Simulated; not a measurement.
# Sr2AgO4, HSE06: a self-consistent calculation at fixed positions

Program: an electronic-structure code (development build), plane waves with its own PAW datasets. The cell is a known structure type with other elements put in, at an estimated volume. It was generated, and needn't be a real material.

## Input

Lengths are in Å, energies in eV and positions fractional. Keys for the starting density, mixing and convergence are left out.

```yaml
crystal:
  lattice:
    - [0.0, 3.939596, 0.0]
    - [3.939596, 0.0, 0.0]
    - [1.969798, 1.969798, -6.482838]
  atoms:
    - { symbol: Sr, position: [0.3526, 0.3526, 0.2948] }
    - { symbol: Sr, position: [0.6474, 0.6474, 0.7052] }
    - { symbol: Ag, position: [0.0, 0.0, 0.0] }
    - { symbol: O, position: [0.5, 0.0, 0.0] }
    - { symbol: O, position: [0.0, 0.5, 0.0] }
    - { symbol: O, position: [0.1625, 0.1625, 0.675] }
    - { symbol: O, position: [0.8375, 0.8375, 0.325] }
kpoints:
  mp_grid: { grid: [3, 3, 2], shift: [0, 0, 0] }
magnetization:
  spin_polarized: false
scf:
  occupations: { method: gaussian, width: 0.1334 }
hamiltonian:
  pseudopotentials: { kind: paw }
  xc: hse06
basis:
  ecutwfc: 420
```

## Result

The hybrid ran on the mesh above. Its free energy and density were then corrected to a 5×5×3 mesh, by adding the change that a PBE run showed between the two meshes.

- Free energy: -16956.0943 eV per cell, -2422.2992 eV per atom (its zero depends on the PAW datasets)
- Valence electrons: 63
- k-points at the start of the run: 8
- Spin: not polarised

Electrons near each atom are the smooth valence density's integral over a sphere (radii in Å: Sr 1.40, Ag 1.40, O 0.95). The spheres may overlap, only waves up to 11 Å⁻¹ are summed, and the values aren't ionic charges.

| Atom | Electrons |
|---|---|
| Sr 1 | 8.03 |
| Sr 2 | 8.03 |
| Ag 3 | 18.81 |
| O 4 | 5.72 |
| O 5 | 5.72 |
| O 6 | 5.60 |
| O 7 | 5.60 |

Long-wave Fourier components of the smooth valence density, as its integral over the cell times exp(-iG·r), in electrons:

| h k l | d, Å | Re | Im |
|---|---|---|---|
| 0 0 1 | 6.483 | 18.8 | 0.00 |
| 0 1 0 | 3.769 | 12.5 | 0.00 |
| 0 1 1 | 3.769 | 12.5 | 0.00 |
| 1 0 0 | 3.769 | 12.5 | 0.00 |
| 1 0 1 | 3.769 | 12.5 | 0.00 |
| 0 0 2 | 3.241 | 8.23 | 0.00 |
| 0 1 2 | 2.912 | 11.5 | 0.00 |
| 0 1 -1 | 2.912 | 11.5 | 0.00 |
| 1 0 2 | 2.912 | 11.5 | 0.00 |
| 1 0 -1 | 2.912 | 11.5 | 0.00 |
| 1 1 1 | 2.786 | 20.2 | 0.00 |
| 1 -1 0 | 2.786 | 20.2 | 0.00 |
| 1 1 0 | 2.559 | -2.89 | 0.00 |
| 1 1 2 | 2.559 | -2.88 | 0.00 |

This state isn't known to be the ground state.
